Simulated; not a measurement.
# Pb2Se2SnLi2Au, RPBE: a self-consistent calculation at fixed positions

Program: an electronic-structure code (development build), plane waves with its own PAW datasets. The cell is a stack of two films. It was generated, and needn't be a real material.

## Input

Lengths are in Å, energies in eV and positions fractional. Keys for the starting density, mixing and convergence are left out.

```yaml
crystal:
  lattice:
    - [4.47631, -0.024044, -0.070111]
    - [2.217332, 3.924927, -0.00688]
    - [-0.176536, 0.081918, 11.429255]
  atoms:
    - { symbol: Pb, position: [0.161388, 0.30341, 0.242929] }
    - { symbol: Pb, position: [0.492192, 0.659113, 0.525026] }
    - { symbol: Se, position: [0.405785, 0.725133, 0.066657] }
    - { symbol: Se, position: [0.819296, 0.976734, 0.362766] }
    - { symbol: Sn, position: [0.257868, 0.110421, 0.942907] }
    - { symbol: Li, position: [0.639905, 0.427608, 0.750411] }
    - { symbol: Li, position: [0.338775, 0.055552, 0.670343] }
    - { symbol: Au, position: [0.036532, 0.730052, 0.845867] }
kpoints:
  mp_grid: { grid: [5, 5, 2], shift: [0.5, 0.5, 0.0] }
magnetization:
  spin_polarized: false
scf:
  occupations: { method: fermi_dirac }
  lower_state_search: "off"
hamiltonian:
  pseudopotentials: { kind: paw }
  xc: rpbe
basis:
  ecutwfc: 420
```

## Result

- Free energy: -54398.8243 eV per cell, -6799.8530 eV per atom (its zero depends on the PAW datasets)
- Energy extrapolated to zero smearing: -54398.7674 eV per cell
- Valence electrons: 99
- k-points at the start of the run: 26
- Spin: not polarised

Electrons near each atom are the smooth valence density's integral over a sphere (radii in Å: Pb 1.40, Se 1.40, Sn 1.40, Li 1.40, Au 1.40). The spheres may overlap, only waves up to 11 Å⁻¹ are summed, and the values aren't ionic charges.

| Atom | Electrons |
|---|---|
| Pb 1 | 11.89 |
| Pb 2 | 11.97 |
| Se 3 | 15.43 |
| Se 4 | 14.92 |
| Sn 5 | 12.72 |
| Li 6 | 2.72 |
| Li 7 | 2.80 |
| Au 8 | 17.89 |

Long-wave Fourier components of the smooth valence density, as its integral over the cell times exp(-iG·r), in electrons:

| h k l | d, Å | Re | Im |
|---|---|---|---|
| 0 0 1 | 11.424 | 13.1 | -4.11 |
| 0 0 2 | 5.712 | 5.91 | 19.9 |
| 0 1 0 | 3.937 | 8.29 | 19.6 |
| 1 0 0 | 3.908 | 1.35 | -17.2 |
| 1 1 0 | 3.873 | 3.58 | -2.08 |
| 0 0 3 | 3.808 | -1.95 | 4.43 |
| 0 1 1 | 3.738 | -11.1 | -0.87 |
| 1 0 -1 | 3.736 | 0.12 | -26.0 |
| 0 1 -1 | 3.706 | 10.9 | 9.71 |
| 1 1 -1 | 3.690 | -2.27 | -9.86 |
| 1 0 1 | 3.659 | 7.98 | -20.4 |
| 1 1 1 | 3.646 | -6.93 | -4.07 |
| 1 0 -2 | 3.277 | -13.3 | -31.6 |
| 0 1 2 | 3.263 | 1.71 | 29.4 |

This state isn't known to be the ground state.
